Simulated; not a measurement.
# Ge4Te4, PBE: a self-consistent calculation at fixed positions

Program: an electronic-structure code (development build), plane waves with its own PAW datasets. The cell is strained, with displaced atoms. It was generated, and needn't be a real material.

## Input

Lengths are in Å, energies in eV and positions fractional. Keys for the starting density, mixing and convergence are left out.

```yaml
crystal:
  lattice:
    - [7.625124, -0.068928, 0.060769]
    - [-0.036712, 4.056049, 0.043028]
    - [0.046989, 0.062466, 5.921093]
  atoms:
    - { symbol: Ge, position: [0.068649, 0.242069, 0.826721] }
    - { symbol: Ge, position: [0.434206, 0.763511, 0.335667] }
    - { symbol: Ge, position: [0.568148, 0.243162, 0.666771] }
    - { symbol: Ge, position: [0.94299, 0.746728, 0.169427] }
    - { symbol: Te, position: [0.159132, 0.255587, 0.372967] }
    - { symbol: Te, position: [0.336179, 0.749446, 0.873979] }
    - { symbol: Te, position: [0.674364, 0.257704, 0.132033] }
    - { symbol: Te, position: [0.827046, 0.738711, 0.638458] }
kpoints:
  mp_grid: { grid: [3, 5, 3], shift: [0.5, 0.5, 0.0] }
magnetization:
  spin_polarized: false
scf:
  occupations: { method: fermi_dirac }
  lower_state_search: "off"
hamiltonian:
  pseudopotentials: { kind: paw }
  xc: pbe
basis:
  ecutwfc: 420
```

## Result

- Free energy: -45098.9264 eV per cell, -5637.3658 eV per atom (its zero depends on the PAW datasets)
- Energy extrapolated to zero smearing: -45098.9106 eV per cell
- Valence electrons: 120
- k-points at the start of the run: 23
- Spin: not polarised

Electrons near each atom are the smooth valence density's integral over a sphere (radii in Å: Ge 1.40, Te 1.40). The spheres may overlap, only waves up to 11 Å⁻¹ are summed, and the values aren't ionic charges.

| Atom | Electrons |
|---|---|
| Ge 1 | 12.71 |
| Ge 2 | 12.67 |
| Ge 3 | 12.72 |
| Ge 4 | 12.70 |
| Te 5 | 14.12 |
| Te 6 | 14.10 |
| Te 7 | 14.10 |
| Te 8 | 14.11 |

Long-wave Fourier components of the smooth valence density, as the integral over the cell of the density times exp(-iG·r), in electrons:

| h k l | d, Å | Re | Im |
|---|---|---|---|
| 1 0 0 | 7.623 | 0.73 | 0.41 |
| 0 0 1 | 5.920 | -0.30 | 0.54 |
| 1 0 1 | 4.713 | 3.66 | -1.05 |
| 1 0 -1 | 4.639 | 4.63 | 0.83 |
| 0 1 0 | 4.055 | -0.09 | -0.03 |
| 2 0 0 | 3.812 | 6.82 | -1.50 |
| 1 -1 0 | 3.607 | -1.97 | -0.08 |
| 1 1 0 | 3.553 | -0.52 | -2.40 |
| 0 1 1 | 3.379 | 5.23 | 1.26 |
| 0 1 -1 | 3.312 | -5.65 | 0.62 |
| 2 0 1 | 3.229 | -0.42 | 0.04 |
| 2 0 -1 | 3.181 | -1.12 | 2.73 |
| 1 -1 -1 | 3.096 | -13.9 | -3.02 |
| 1 1 1 | 3.082 | 16.5 | -0.41 |

This state isn't known to be the ground state.
